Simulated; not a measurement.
# P2Ag2K4, PBE0: a self-consistent calculation at fixed positions

Program: an electronic-structure code (development build), plane waves with its own PAW datasets. The cell is a crystal's, with a point defect. It was generated, and needn't be a real material.

## Input

Lengths are in Å, energies in eV and positions fractional. Keys for the starting density, mixing and convergence are left out.

```yaml
crystal:
  lattice:
    - [4.790007, 3.92114, 0.025651]
    - [4.98233, -4.166431, 0.02411]
    - [-0.030243, -0.001194, -5.978091]
  atoms:
    - { symbol: P, position: [0.303379, 0.753603, 0.75956] }
    - { symbol: P, position: [0.761787, 0.246429, 0.223815] }
    - { symbol: Ag, position: [0.500748, 0.53125, 0.995956] }
    - { symbol: K, position: [0.519818, 0.503561, 0.467373] }
    - { symbol: Ag, position: [0.726743, 0.945789, 0.749007] }
    - { symbol: K, position: [0.336695, 0.042908, 0.274673] }
    - { symbol: K, position: [0.028722, 0.630379, 0.268917] }
    - { symbol: K, position: [0.056844, 0.290991, 0.766404] }
kpoints:
  mp_grid: { grid: [2, 2, 2], shift: [0, 0, 0] }
magnetization:
  spin_polarized: false
scf:
  occupations: { method: fermi_dirac }
hamiltonian:
  pseudopotentials: { kind: paw }
  xc: pbe0
basis:
  ecutwfc: 420
```

## Result

The hybrid ran on the mesh above. Its free energy and density were then corrected to a 3×3×3 mesh, by adding the change that a PBE run showed between the two meshes.

- Free energy: -22852.7381 eV per cell, -2856.5923 eV per atom (its zero depends on the PAW datasets)
- Valence electrons: 84
- k-points at the start of the run: 8
- Spin: not polarised

Electrons near each atom are the smooth valence density's integral over a sphere (radii in Å: P 1.39, Ag 1.40, K 1.40). The spheres may overlap, only waves up to 11 Å⁻¹ are summed, and the values aren't ionic charges.

| Atom | Electrons |
|---|---|
| P 1 | 4.54 |
| P 2 | 4.34 |
| Ag 3 | 18.28 |
| K 4 | 8.14 |
| Ag 5 | 17.81 |
| K 6 | 7.85 |
| K 7 | 7.85 |
| K 8 | 7.84 |

Long-wave Fourier components of the smooth valence density, as the integral over the cell of the density times exp(-iG·r), in electrons:

| h k l | d, Å | Re | Im |
|---|---|---|---|
| 0 1 0 | 6.380 | -7.73 | 5.45 |
| 1 0 0 | 6.081 | -17.6 | 7.84 |
| 0 0 1 | 5.978 | 9.37 | 8.61 |
| 1 1 0 | 4.882 | 9.63 | 4.00 |
| 0 1 -1 | 4.375 | -6.84 | -10.6 |
| 0 1 1 | 4.349 | -12.0 | 13.6 |
| 1 0 -1 | 4.278 | 4.43 | -0.14 |
| 1 0 1 | 4.248 | -21.7 | 0.64 |
| 1 -1 0 | 4.040 | 11.7 | 14.7 |
| 1 1 -1 | 3.800 | 16.1 | 1.06 |
| 1 1 1 | 3.762 | 3.31 | -6.40 |
| 1 -1 -1 | 3.349 | 36.5 | -3.56 |
| 1 -1 1 | 3.346 | -19.7 | 13.3 |
| 0 2 0 | 3.190 | 23.4 | -2.39 |

This state isn't known to be the ground state.
